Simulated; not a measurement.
# In4S4, r2SCAN: a self-consistent calculation at fixed positions

Program: an electronic-structure code (development build), plane waves with its own PAW datasets. The cell is strained, with displaced atoms. It was generated, and needn't be a real material.

## Input

Lengths are in Å, energies in eV and positions fractional. Keys for the starting density, mixing and convergence are left out.

```yaml
crystal:
  lattice:
    - [4.509069, 0.002972, -0.052616]
    - [0.00712, 10.67898, -0.470013]
    - [-0.04667, -0.174013, 3.997676]
  atoms:
    - { symbol: In, position: [0.126682, 0.125506, 0.26574] }
    - { symbol: In, position: [0.878233, 0.887567, 0.757097] }
    - { symbol: In, position: [0.638586, 0.376223, 0.749608] }
    - { symbol: In, position: [0.373973, 0.625588, 0.260471] }
    - { symbol: S, position: [0.500815, 0.857562, 0.25695] }
    - { symbol: S, position: [0.500653, 0.141378, 0.76796] }
    - { symbol: S, position: [0.990054, 0.654864, 0.747878] }
    - { symbol: S, position: [0.001084, 0.350084, 0.240674] }
kpoints:
  mp_grid: { grid: [4, 2, 5], shift: [0.5, 0.0, 0.0] }
magnetization:
  spin_polarized: false
scf:
  occupations: { method: fermi_dirac }
  lower_state_search: "off"
hamiltonian:
  pseudopotentials: { kind: paw }
  xc: r2scan
basis:
  ecutwfc: 500
```

## Result

- Free energy: -26073.9820 eV per cell, -3259.2478 eV per atom (its zero depends on the PAW datasets)
- Energy extrapolated to zero smearing: -26073.9408 eV per cell
- Valence electrons: 76
- k-points at the start of the run: 20
- Spin: not polarised

Electrons near each atom are the smooth valence density's integral over a sphere (radii in Å: In 1.40, S 1.32). The spheres may overlap, only waves up to 11 Å⁻¹ are summed, and the values aren't ionic charges.

| Atom | Electrons |
|---|---|
| In 1 | 11.36 |
| In 2 | 11.32 |
| In 3 | 11.33 |
| In 4 | 11.30 |
| S 5 | 5.30 |
| S 6 | 5.30 |
| S 7 | 5.29 |
| S 8 | 5.34 |

Long-wave Fourier components of the smooth valence density, as the integral over the cell of the density times exp(-iG·r), in electrons:

| h k l | d, Å | Re | Im |
|---|---|---|---|
| 0 1 0 | 10.648 | 1.19 | -0.50 |
| 0 2 0 | 5.324 | -3.34 | -0.05 |
| 1 0 0 | 4.508 | 0.69 | 0.57 |
| 1 -1 0 | 4.152 | 8.82 | 0.35 |
| 1 1 0 | 4.151 | 9.94 | -0.94 |
| 0 0 1 | 3.985 | -0.61 | 0.04 |
| 0 1 -1 | 3.844 | -0.01 | -0.71 |
| 0 1 1 | 3.630 | 0.37 | 0.34 |
| 0 3 0 | 3.550 | 1.92 | 0.73 |
| 1 -2 0 | 3.441 | 23.9 | 0.35 |
| 1 2 0 | 3.440 | -23.8 | 1.65 |
| 0 2 -1 | 3.333 | 20.6 | 0.03 |
| 0 2 1 | 3.065 | -19.9 | 2.65 |
| 1 0 -1 | 3.021 | 21.9 | 0.50 |

This state isn't known to be the ground state.
